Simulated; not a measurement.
# La2Ni2Mg4, r2SCAN +U: a self-consistent calculation at fixed positions

Program: an electronic-structure code (development build), plane waves with its own PAW datasets. The cell matches entry 1532041 of the Crystallography Open Database, at 0.997 times its volume per atom.

## Input

Lengths are in Å, energies in eV and positions fractional. Keys for the starting density, mixing and convergence are left out.

```yaml
crystal:
  lattice:
    - [4.222612, 0.0, 0.0]
    - [2.111306, -5.146639, 0.0]
    - [0.0, 0.0, -8.352112]
  atoms:
    - { symbol: La, position: [0.44029, 0.11942, 0.75] }
    - { symbol: La, position: [0.55971, 0.88058, 0.25] }
    - { symbol: Ni, position: [0.72661, 0.54678, 0.75] }
    - { symbol: Ni, position: [0.27339, 0.45322, 0.25] }
    - { symbol: Mg, position: [0.1543, 0.6914, 0.9448] }
    - { symbol: Mg, position: [0.8457, 0.3086, 0.4448] }
    - { symbol: Mg, position: [0.8457, 0.3086, 0.0552] }
    - { symbol: Mg, position: [0.1543, 0.6914, 0.5552] }
kpoints:
  mp_grid: { grid: [5, 4, 2], shift: [0.0, 0.0, 0.0] }
magnetization:
  spin_polarized: false
scf:
  occupations: { method: fermi_dirac }
  lower_state_search: "off"
hamiltonian:
  pseudopotentials: { kind: paw }
  xc: r2scan
  hubbard:
    projectors: all-electron-ortho-atomic
    sites: [{ species: Ni, l: d, u_eff: 3.85 }]
basis:
  ecutwfc: 500
```

## Result

- Free energy: -31924.2083 eV per cell, -3990.5260 eV per atom (its zero depends on the PAW datasets)
- Energy extrapolated to zero smearing: -31924.1411 eV per cell
- Valence electrons: 98
- k-points at the start of the run: 22
- Spin: not polarised

Electrons near each atom are the smooth valence density's integral over a sphere (radii in Å: La 1.40, Ni 1.38, Mg 1.40). The spheres may overlap, only waves up to 11 Å⁻¹ are summed, and the values aren't ionic charges.

| Atom | Electrons |
|---|---|
| La 1 | 8.19 |
| La 2 | 8.19 |
| Ni 3 | 17.61 |
| Ni 4 | 17.61 |
| Mg 5 | 8.97 |
| Mg 6 | 8.97 |
| Mg 7 | 8.97 |
| Mg 8 | 8.97 |

Eigenvalues of the Hubbard occupation matrices (for one spin):

- Ni 3 3d: 0.90 0.92 0.92 0.92 0.93
- Ni 4 3d: 0.90 0.92 0.92 0.92 0.93

Long-wave Fourier components of the smooth valence density, as its integral over the cell times exp(-iG·r), in electrons:

| h k l | d, Å | Re | Im |
|---|---|---|---|
| 0 1 0 | 5.147 | -32.9 | 0.00 |
| 0 1 1 | 4.382 | -10.8 | 0.00 |
| 0 1 -1 | 4.382 | 10.8 | 0.00 |
| 0 0 2 | 4.176 | -18.6 | 0.00 |
| 1 0 0 | 3.907 | 2.84 | 0.00 |
| 1 1 0 | 3.907 | 2.84 | 0.00 |
| 1 0 1 | 3.539 | -16.9 | 0.00 |
| 1 0 -1 | 3.539 | 16.9 | 0.00 |
| 1 1 1 | 3.539 | 16.9 | 0.00 |
| 1 1 -1 | 3.539 | -16.9 | 0.00 |
| 0 1 2 | 3.243 | 12.6 | 0.00 |
| 0 1 -2 | 3.243 | 12.6 | 0.00 |
| 1 0 2 | 2.853 | 22.7 | 0.00 |
| 1 0 -2 | 2.853 | 22.7 | 0.00 |

This state isn't known to be the ground state.
